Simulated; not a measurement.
# GaMn3N, HSE06: a self-consistent calculation at fixed positions

Program: an electronic-structure code (development build), plane waves with its own PAW datasets. The cell is strained, with displaced atoms. It was generated, and needn't be a real material.

## Input

Lengths are in Å, energies in eV and positions fractional. Keys for the starting density, mixing and convergence are left out.

```yaml
crystal:
  lattice:
    - [3.799697, 0.042394, 0.036927]
    - [0.042394, 3.804283, 0.085078]
    - [0.036927, 0.085078, 3.922816]
  atoms:
    - { symbol: Ga, position: [0.018221, 0.985797, 0.98587] }
    - { symbol: Mn, position: [0.965017, 0.515044, 0.504953], spin: 4.5 }
    - { symbol: Mn, position: [0.46753, 0.98971, 0.495453], spin: 4.5 }
    - { symbol: Mn, position: [0.498599, 0.503858, 0.98918], spin: 4.5 }
    - { symbol: "N", position: [0.499152, 0.509364, 0.519454] }
kpoints:
  mp_grid: { grid: [5, 5, 5], shift: [0, 0, 0] }
magnetization:
  spin_polarized: true
scf:
  occupations: { method: fermi_dirac }
hamiltonian:
  pseudopotentials: { kind: paw }
  xc: hse06
basis:
  ecutwfc: 420
```

## Result

- Free energy: -15861.3991 eV per cell, -3172.2798 eV per atom (its zero depends on the PAW datasets)
- Energy extrapolated to zero smearing: -15861.3689 eV per cell
- Valence electrons: 63
- k-points at the start of the run: 63
- Spin: collinear
- Total spin moment of the cell: about 3.5 μB

Electrons near each atom are the smooth valence density's integral over a sphere (radii in Å: Ga 1.40, Mn 1.40, N 1.02). The spheres may overlap, only waves up to 11 Å⁻¹ are summed, and the values aren't ionic charges. The spin moments are the program's own, from other spheres that don't overlap.

| Atom | Electrons | Spin moment, μB |
|---|---|---|
| Ga 1 | 12.40 | -0.08 |
| Mn 2 | 15.28 | -2.95 |
| Mn 3 | 15.18 | 3.01 |
| Mn 4 | 15.08 | 3.08 |
| N 5 | 5.43 | -0.03 |

Long-wave Fourier components of the smooth valence density, as the integral over the cell of the density times exp(-iG·r), in electrons:

| h k l | d, Å | Re | Im |
|---|---|---|---|
| 0 0 1 | 3.919 | -5.53 | 2.26 |
| 0 1 0 | 3.801 | -5.42 | 3.32 |
| 1 0 0 | 3.799 | -5.51 | -1.10 |
| 0 1 1 | 2.790 | 1.78 | -1.66 |
| 1 0 1 | 2.753 | 1.92 | -0.96 |
| 1 1 0 | 2.716 | 2.42 | -4.37 |
| 1 0 -1 | 2.703 | 1.94 | -1.49 |
| 0 1 -1 | 2.671 | 1.95 | 0.14 |
| 1 -1 0 | 2.658 | 2.32 | -5.53 |
| 1 1 1 | 2.280 | 30.1 | 4.72 |
| 1 -1 -1 | 2.218 | 29.0 | 0.81 |
| 1 1 -1 | 2.188 | 29.1 | 1.53 |
| 1 -1 1 | 2.182 | 28.9 | 3.78 |
| 0 0 2 | 1.960 | 30.7 | 1.67 |

This state isn't known to be the ground state.
